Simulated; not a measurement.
# PtLu, a composed functional: a self-consistent calculation at fixed positions

Program: an electronic-structure code (development build), plane waves with its own PAW datasets. The cell is a crystal's, with a point defect. It was generated, and needn't be a real material.

## Input

Lengths are in Å, energies in eV and positions fractional. Keys for the starting density, mixing and convergence are left out.

```yaml
crystal:
  lattice:
    - [3.360616, -0.001133, 0.00115]
    - [-0.001133, 3.357159, 0.000149]
    - [0.00115, 0.000149, 3.358638]
  atoms:
    - { symbol: Pt, position: [0.015679, 0.934482, 0.99895] }
    - { symbol: Lu, position: [0.549505, 0.386612, 0.521522] }
kpoints:
  mp_grid: { grid: [3, 3, 3], shift: [0, 0, 0] }
magnetization:
  spin_polarized: false
scf:
  occupations: { method: methfessel_paxton, width: 0.0888 }
hamiltonian:
  pseudopotentials: { kind: paw }
  xc: { exchange: pbe, correlation: pbe, exx: { coeff: 0.254 } }
basis:
  ecutwfc: 420
```

## Result

The hybrid ran on the mesh above. Its free energy and density were then corrected to a 5×5×5 mesh, by adding the change that a PBE run showed between the two meshes.

- Free energy: -27254.5430 eV per cell, -13627.2715 eV per atom (its zero depends on the PAW datasets)
- Valence electrons: 43
- k-points at the start of the run: 14
- Spin: not polarised

Electrons near each atom are the smooth valence density's integral over a sphere (radii in Å: Pt 1.40, Lu 1.40). The spheres may overlap, only waves up to 11 Å⁻¹ are summed, and the values aren't ionic charges.

| Atom | Electrons |
|---|---|
| Pt 1 | 17.17 |
| Lu 2 | 23.03 |

Long-wave Fourier components of the smooth valence density, as its integral over the cell times exp(-iG·r), in electrons:

| h k l | d, Å | Re | Im |
|---|---|---|---|
| 1 0 0 | 3.361 | -5.41 | 4.44 |
| 0 0 1 | 3.359 | -6.06 | 2.56 |
| 0 1 0 | 3.357 | -2.78 | -7.16 |
| 1 0 1 | 2.376 | 21.5 | -7.07 |
| 1 -1 0 | 2.376 | 14.9 | -16.6 |
| 1 0 -1 | 2.375 | 22.7 | -3.43 |
| 0 1 1 | 2.374 | 19.9 | 11.4 |
| 1 1 0 | 2.374 | 21.4 | 8.28 |
| 0 1 -1 | 2.374 | 17.3 | 14.3 |
| 1 -1 1 | 1.940 | 0.31 | 8.31 |
| 1 1 1 | 1.939 | -6.13 | -1.34 |
| 1 -1 -1 | 1.939 | -2.54 | 6.52 |
| 1 1 -1 | 1.938 | -4.82 | -4.43 |
| 2 0 0 | 1.680 | 12.6 | -6.79 |

This state isn't known to be the ground state.
